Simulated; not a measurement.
# Cs2, r2SCAN: a self-consistent calculation at fixed positions

Program: an electronic-structure code (development build), plane waves with its own PAW datasets. The cell is a slab in vacuum. It was generated, and needn't be a real material.

## Input

Lengths are in Å, energies in eV and positions fractional. Keys for the starting density, mixing and convergence are left out.

```yaml
crystal:
  lattice:
    - [5.307251, 0.0, 0.0]
    - [1.77467, -4.920222, 0.0]
    - [0.0, 0.0, 21.25033256]
  atoms:
    - { symbol: Cs, position: [0.224935, 0.285044, 0.39999374] }
    - { symbol: Cs, position: [0.73157, 0.836552, 0.60000626] }
kpoints:
  mp_grid: { grid: [4, 4, 1], shift: [0.0, 0.5, 0.0] }
magnetization:
  spin_polarized: false
scf:
  occupations: { method: fermi_dirac }
  lower_state_search: "off"
hamiltonian:
  pseudopotentials: { kind: paw }
  xc: r2scan
efield:
  axis: 3
  dipole_correction: true
basis:
  ecutwfc: 500
```

## Result

- Free energy: -11371.6476 eV per cell, -5685.8238 eV per atom (its zero depends on the PAW datasets)
- Energy extrapolated to zero smearing: -11371.6114 eV per cell
- Valence electrons: 18
- k-points at the start of the run: 8
- Spin: not polarised

Electrons near each atom are the smooth valence density's integral over a sphere (radii in Å: Cs 1.40). The spheres may overlap, only waves up to 11 Å⁻¹ are summed, and the values aren't ionic charges.

| Atom | Electrons |
|---|---|
| Cs 1 | 6.66 |
| Cs 2 | 6.66 |

Long-wave Fourier components of the smooth valence density, as its integral over the cell times exp(-iG·r), in electrons:

| h k l | d, Å | Re | Im |
|---|---|---|---|
| 0 0 1 | 21.250 | -14.2 | 0.00 |
| 0 0 2 | 10.625 | 5.06 | 0.00 |
| 0 0 3 | 7.083 | 4.25 | 0.00 |
| 0 0 4 | 5.313 | -9.68 | 0.00 |
| 1 0 0 | 4.992 | 0.23 | 0.03 |
| 0 1 0 | 4.920 | 1.66 | -0.67 |
| 1 0 1 | 4.860 | -6.57 | -0.90 |
| 1 0 -1 | 4.860 | 6.20 | 0.85 |
| 0 1 1 | 4.793 | -7.16 | 2.88 |
| 0 1 -1 | 4.793 | 4.54 | -1.82 |
| 1 0 2 | 4.519 | 9.84 | 1.35 |
| 1 0 -2 | 4.519 | -9.71 | -1.33 |
| 0 1 2 | 4.465 | 9.41 | -3.78 |
| 0 1 -2 | 4.465 | -8.47 | 3.40 |

This state isn't known to be the ground state.
